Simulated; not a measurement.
# Sr4Fe3AgO8, PBE +U: a self-consistent calculation at fixed positions

Program: an electronic-structure code (development build), plane waves with its own PAW datasets. The cell is a crystal's, with a point defect. It was generated, and needn't be a real material.

## Input

Lengths are in Å, energies in eV and positions fractional. Keys for the starting density, mixing and convergence are left out.

```yaml
crystal:
  lattice:
    - [8.061574, 0.027874, -0.064146]
    - [-0.013987, 3.879216, 3.388386]
    - [-0.041861, -4.012646, 3.54164]
  atoms:
    - { symbol: Sr, position: [0.252883, 0.496202, 0.001804] }
    - { symbol: Sr, position: [0.249979, 0.990565, 0.493571] }
    - { symbol: Sr, position: [0.748925, 0.502329, 0.982932] }
    - { symbol: Sr, position: [0.748086, 0.016716, 0.504908] }
    - { symbol: Fe, position: [0.005422, 0.009552, 0.984087], spin: 4.0 }
    - { symbol: Fe, position: [0.992577, 0.517466, 0.501506], spin: 4.0 }
    - { symbol: Ag, position: [0.493495, 0.99659, 0.003087] }
    - { symbol: Fe, position: [0.506965, 0.506281, 0.506311], spin: 4.0 }
    - { symbol: O, position: [0.245047, 0.993475, 0.987873] }
    - { symbol: O, position: [0.253111, 0.49963, 0.507268] }
    - { symbol: O, position: [0.74584, 0.003336, 0.002198] }
    - { symbol: O, position: [0.746198, 0.484758, 0.505148] }
    - { symbol: O, position: [0.995907, 0.751053, 0.253321] }
    - { symbol: O, position: [0.994362, 0.245877, 0.744792] }
    - { symbol: O, position: [0.499825, 0.754026, 0.253834] }
    - { symbol: O, position: [0.49434, 0.251132, 0.756962] }
kpoints:
  mp_grid: { grid: [3, 4, 4], shift: [0.0, 0.0, 0.5] }
magnetization:
  spin_polarized: true
scf:
  occupations: { method: gaussian, width: 0.0947 }
hamiltonian:
  pseudopotentials: { kind: paw }
  xc: pbe
  hubbard:
    sites: [{ species: Fe, l: d, u_eff: 1.6 }]
    projectors: all-electron-ortho-atomic
basis:
  ecutwfc: 420
```

## Result

- Free energy: -39754.3595 eV per cell, -2484.6475 eV per atom (its zero depends on the PAW datasets)
- Energy extrapolated to zero smearing: -39754.3586 eV per cell
- Valence electrons: 155
- k-points at the start of the run: 24
- Spin: collinear
- Total spin moment of the cell: about 3.0 μB

Electrons near each atom are the smooth valence density's integral over a sphere (radii in Å: Sr 1.40, Fe 1.40, Ag 1.40, O 0.95). The spheres may overlap, only waves up to 11 Å⁻¹ are summed, and the values aren't ionic charges. The spin moments are the program's own, from other spheres that don't overlap.

| Atom | Electrons | Spin moment, μB |
|---|---|---|
| Sr 1 | 8.12 | 0.00 |
| Sr 2 | 8.13 | 0.00 |
| Sr 3 | 8.14 | 0.00 |
| Sr 4 | 8.16 | 0.00 |
| Fe 5 | 15.83 | 3.02 |
| Fe 6 | 15.73 | -3.14 |
| Ag 7 | 18.75 | -0.26 |
| Fe 8 | 15.81 | 3.06 |
| O 9 | 5.72 | 0.03 |
| O 10 | 5.66 | -0.01 |
| O 11 | 5.67 | -0.02 |
| O 12 | 5.72 | -0.01 |
| O 13 | 5.68 | -0.06 |
| O 14 | 5.71 | 0.03 |
| O 15 | 5.72 | 0.02 |
| O 16 | 5.71 | 0.01 |

Long-wave Fourier components of the smooth valence density, as its integral over the cell times exp(-iG·r), in electrons:

| h k l | d, Å | Re | Im |
|---|---|---|---|
| 1 0 0 | 8.061 | -3.27 | 0.27 |
| 0 0 1 | 5.307 | 2.07 | 3.20 |
| 0 1 0 | 5.107 | 2.65 | 0.76 |
| 1 0 -1 | 4.466 | -1.81 | -3.51 |
| 1 0 1 | 4.399 | -2.93 | -1.06 |
| 1 -1 0 | 4.329 | -3.00 | -2.06 |
| 1 1 0 | 4.300 | -0.14 | -2.34 |
| 2 0 0 | 4.030 | 28.4 | 0.77 |
| 0 1 -1 | 3.944 | 28.4 | -1.41 |
| 1 1 -1 | 3.552 | -3.77 | -3.67 |
| 1 -1 1 | 3.533 | 0.10 | 3.69 |
| 0 1 1 | 3.463 | 67.4 | -2.09 |
| 2 0 -1 | 3.235 | 1.55 | -0.42 |
| 1 -1 -1 | 3.200 | -1.05 | -0.33 |

This state isn't known to be the ground state.
